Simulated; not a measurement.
# RuNaO2, revPBE: a self-consistent calculation at fixed positions

Program: an electronic-structure code (development build), plane waves with its own PAW datasets. The cell is strained, with displaced atoms. It was generated, and needn't be a real material.

## Input

Lengths are in Å, energies in eV and positions fractional. Keys for the starting density, mixing and convergence are left out.

```yaml
crystal:
  lattice:
    - [1.49162, 2.581067, -0.001894]
    - [-1.488581, 2.579313, 0.000837]
    - [-0.005987, -1.721236, 5.423016]
  atoms:
    - { symbol: Ru, position: [0.479123, 0.480553, 0.488096] }
    - { symbol: Na, position: [0.027022, 0.998269, 0.069682] }
    - { symbol: O, position: [0.18129, 0.234367, 0.677903] }
    - { symbol: O, position: [0.79268, 0.807103, 0.304353] }
kpoints:
  mp_grid: { grid: [7, 7, 4], shift: [0.5, 0.5, 0.0] }
magnetization:
  spin_polarized: false
scf:
  occupations: { method: gaussian, width: 0.0502 }
  lower_state_search: "off"
hamiltonian:
  pseudopotentials: { kind: paw }
  xc: revpbe
basis:
  ecutwfc: 420
```

## Result

- Free energy: -8507.1869 eV per cell, -2126.7967 eV per atom (its zero depends on the PAW datasets)
- Energy extrapolated to zero smearing: -8507.1795 eV per cell
- Valence electrons: 37
- k-points at the start of the run: 99
- Spin: not polarised

Electrons near each atom are the smooth valence density's integral over a sphere (radii in Å: Ru 1.40, Na 1.40, O 0.95). The spheres may overlap, only waves up to 11 Å⁻¹ are summed, and the values aren't ionic charges.

| Atom | Electrons |
|---|---|
| Ru 1 | 16.15 |
| Na 2 | 8.78 |
| O 3 | 5.76 |
| O 4 | 5.91 |

Long-wave Fourier components of the smooth valence density, as the integral over the cell of the density times exp(-iG·r), in electrons:

| h k l | d, Å | Re | Im |
|---|---|---|---|
| 0 0 1 | 5.423 | -10.5 | -4.63 |
| 0 0 2 | 2.711 | 6.72 | -4.23 |
| 1 0 0 | 2.549 | 0.67 | -1.89 |
| 1 1 -1 | 2.549 | -3.56 | 0.39 |
| 0 1 0 | 2.548 | -0.17 | -1.13 |
| 1 0 -1 | 2.462 | 6.06 | 1.86 |
| 1 1 0 | 2.459 | 7.15 | 1.35 |
| 0 1 -1 | 2.458 | 5.88 | 4.43 |
| 0 1 1 | 2.180 | 17.2 | -1.44 |
| 1 1 -2 | 2.179 | 17.4 | 3.33 |
| 1 0 1 | 2.178 | 16.1 | -1.18 |
| 1 0 -2 | 2.024 | 0.67 | 3.49 |
| 1 1 1 | 2.021 | 3.86 | -4.89 |
| 0 1 -2 | 2.020 | 0.56 | 3.52 |

This state isn't known to be the ground state.
